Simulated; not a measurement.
# Cu2Sc2O4, r2SCAN: a self-consistent calculation at fixed positions

Program: an electronic-structure code (development build), plane waves with its own PAW datasets. The cell matches entry 4000161 of the Crystallography Open Database, at 0.983 times its volume per atom.

## Input

Lengths are in Å, energies in eV and positions fractional. Keys for the starting density, mixing and convergence are left out.

```yaml
crystal:
  lattice:
    - [3.19903806, 0.0, 0.0]
    - [-1.59951903, 2.77044471, 0.0]
    - [0.0, 0.0, 11.34026327]
  atoms:
    - { symbol: Cu, position: [0.3333, 0.6667, 0.25] }
    - { symbol: Cu, position: [0.6666, 0.3333, 0.75] }
    - { symbol: Sc, position: [0.0, 0.0, 0.0] }
    - { symbol: Sc, position: [0.0, 0.0, 0.5] }
    - { symbol: O, position: [0.3333, 0.6667, 0.0895] }
    - { symbol: O, position: [0.6666, 0.3333, 0.5895] }
    - { symbol: O, position: [0.3333, 0.6667, 0.4105] }
    - { symbol: O, position: [0.6667, 0.3334, 0.9105] }
kpoints:
  mp_grid: { grid: [6, 6, 2], shift: [0.0, 0.0, 0.0] }
magnetization:
  spin_polarized: true
scf:
  occupations: { method: fermi_dirac }
hamiltonian:
  pseudopotentials: { kind: paw }
  xc: r2scan
basis:
  ecutwfc: 500
```

## Result

- Free energy: -19828.3565 eV per cell, -2478.5446 eV per atom (its zero depends on the PAW datasets)
- Energy extrapolated to zero smearing: -19828.3565 eV per cell
- Valence electrons: 84
- k-points at the start of the run: 40
- Spin: collinear, with every site's spin moment under 0.01 μB

Electrons near each atom are the smooth valence density's integral over a sphere (radii in Å: Cu 1.40, Sc 1.40, O 0.95). The spheres may overlap, only waves up to 11 Å⁻¹ are summed, and the values aren't ionic charges.

| Atom | Electrons |
|---|---|
| Cu 1 | 19.07 |
| Cu 2 | 19.07 |
| Sc 3 | 10.00 |
| Sc 4 | 10.00 |
| O 5 | 5.83 |
| O 6 | 5.83 |
| O 7 | 5.83 |
| O 8 | 5.83 |

Long-wave Fourier components of the smooth valence density, as its integral over the cell times exp(-iG·r), in electrons:

| h k l | d, Å | Re | Im |
|---|---|---|---|
| 0 0 2 | 5.670 | -7.15 | 0.00 |
| 0 0 4 | 2.835 | 29.6 | 0.00 |
| 1 0 0 | 2.770 | -10.9 | -0.01 |
| 1 -1 0 | 2.770 | -10.9 | -0.01 |
| 0 1 0 | 2.770 | -10.9 | 0.00 |
| 1 0 1 | 2.691 | -31.6 | -0.01 |
| 1 0 -1 | 2.691 | 31.6 | 0.01 |
| 1 -1 1 | 2.691 | 31.6 | 0.01 |
| 1 -1 -1 | 2.691 | -31.6 | -0.01 |
| 0 1 1 | 2.691 | 31.6 | 0.00 |
| 0 1 -1 | 2.691 | -31.6 | 0.00 |
| 1 0 2 | 2.489 | 20.4 | 0.01 |
| 1 0 -2 | 2.489 | 20.4 | 0.00 |
| 1 -1 2 | 2.489 | 20.4 | 0.00 |

This state isn't known to be the ground state.
